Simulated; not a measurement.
# C2OH5, r2SCAN: a self-consistent calculation at fixed positions

Program: an electronic-structure code (development build), plane waves with its own PAW datasets. The system is an isolated atom, molecule or cluster in a periodic box.

## Input

Lengths are in Å, energies in eV and positions fractional. Keys for the starting density, mixing and convergence are left out.

```yaml
crystal:
  lattice:
    - [11.674409, 0.0, 0.0]
    - [0.0, 11.365007, 0.0]
    - [0.0, 0.0, 13.696076]
  atoms:
    - { symbol: C, position: [0.481746238, 0.511895553, 0.407864884], spin: 1.0 }
    - { symbol: O, position: [0.43783019, 0.506201529, 0.50540107] }
    - { symbol: C, position: [0.530710234, 0.494828995, 0.569063146] }
    - { symbol: H, position: [0.411400087, 0.523296195, 0.358257915] }
    - { symbol: H, position: [0.539468365, 0.585500988, 0.401465141] }
    - { symbol: H, position: [0.575836415, 0.414499012, 0.551865453] }
    - { symbol: H, position: [0.502878168, 0.489977478, 0.641742085] }
    - { symbol: H, position: [0.588599913, 0.567538188, 0.560108614] }
kpoints:
  mp_grid: { grid: [1, 1, 1], shift: [0.0, 0.0, 0.0] }
magnetization:
  spin_polarized: true
scf:
  occupations: { method: fermi_dirac, width: 0.0168 }
hamiltonian:
  pseudopotentials: { kind: paw }
  xc: r2scan
basis:
  ecutwfc: 500
```

## Result

- Free energy: -1149.3227 eV per cell, -143.6653 eV per atom (its zero depends on the PAW datasets)
- Energy extrapolated to zero smearing: -1149.3227 eV per cell
- Valence electrons: 19
- k-points at the start of the run: 1
- Spin: collinear
- Total spin moment of the cell: about 1.0 μB

Electrons near each atom are the smooth valence density's integral over a sphere (radii in Å: C 1.06, O 0.95, H 0.66). The spheres may overlap, only waves up to 11 Å⁻¹ are summed, and the values aren't ionic charges. The spin moments are the program's own, from other spheres that don't overlap.

| Atom | Electrons | Spin moment, μB |
|---|---|---|
| C 1 | 4.38 | 0.16 |
| O 2 | 5.96 | 0.11 |
| C 3 | 4.91 | 0.00 |
| H 4 | 0.90 | 0.00 |
| H 5 | 0.90 | 0.01 |
| H 6 | 0.91 | 0.00 |
| H 7 | 0.94 | 0.00 |
| H 8 | 0.91 | 0.00 |

Long-wave Fourier components of the smooth valence density, as its integral over the cell times exp(-iG·r), in electrons:

| h k l | d, Å | Re | Im |
|---|---|---|---|
| 0 0 1 | 13.696 | -16.6 | -0.20 |
| 1 0 0 | 11.674 | -17.4 | -1.33 |
| 0 1 0 | 11.365 | -18.0 | 0.82 |
| 1 0 1 | 8.885 | 14.2 | 1.43 |
| 1 0 -1 | 8.885 | 16.2 | 1.06 |
| 0 1 1 | 8.746 | 16.3 | -0.49 |
| 0 1 -1 | 8.746 | 15.1 | -0.83 |
| 1 1 0 | 8.143 | 16.7 | 0.67 |
| 1 -1 0 | 8.143 | 16.4 | 2.16 |
| 1 1 1 | 7.000 | -14.2 | -0.86 |
| 1 1 -1 | 7.000 | -14.9 | -0.57 |
| 1 -1 1 | 7.000 | -12.8 | -2.08 |
| 1 -1 -1 | 7.000 | -15.8 | -1.77 |
| 0 0 2 | 6.848 | 10.8 | -0.16 |

This state isn't known to be the ground state.
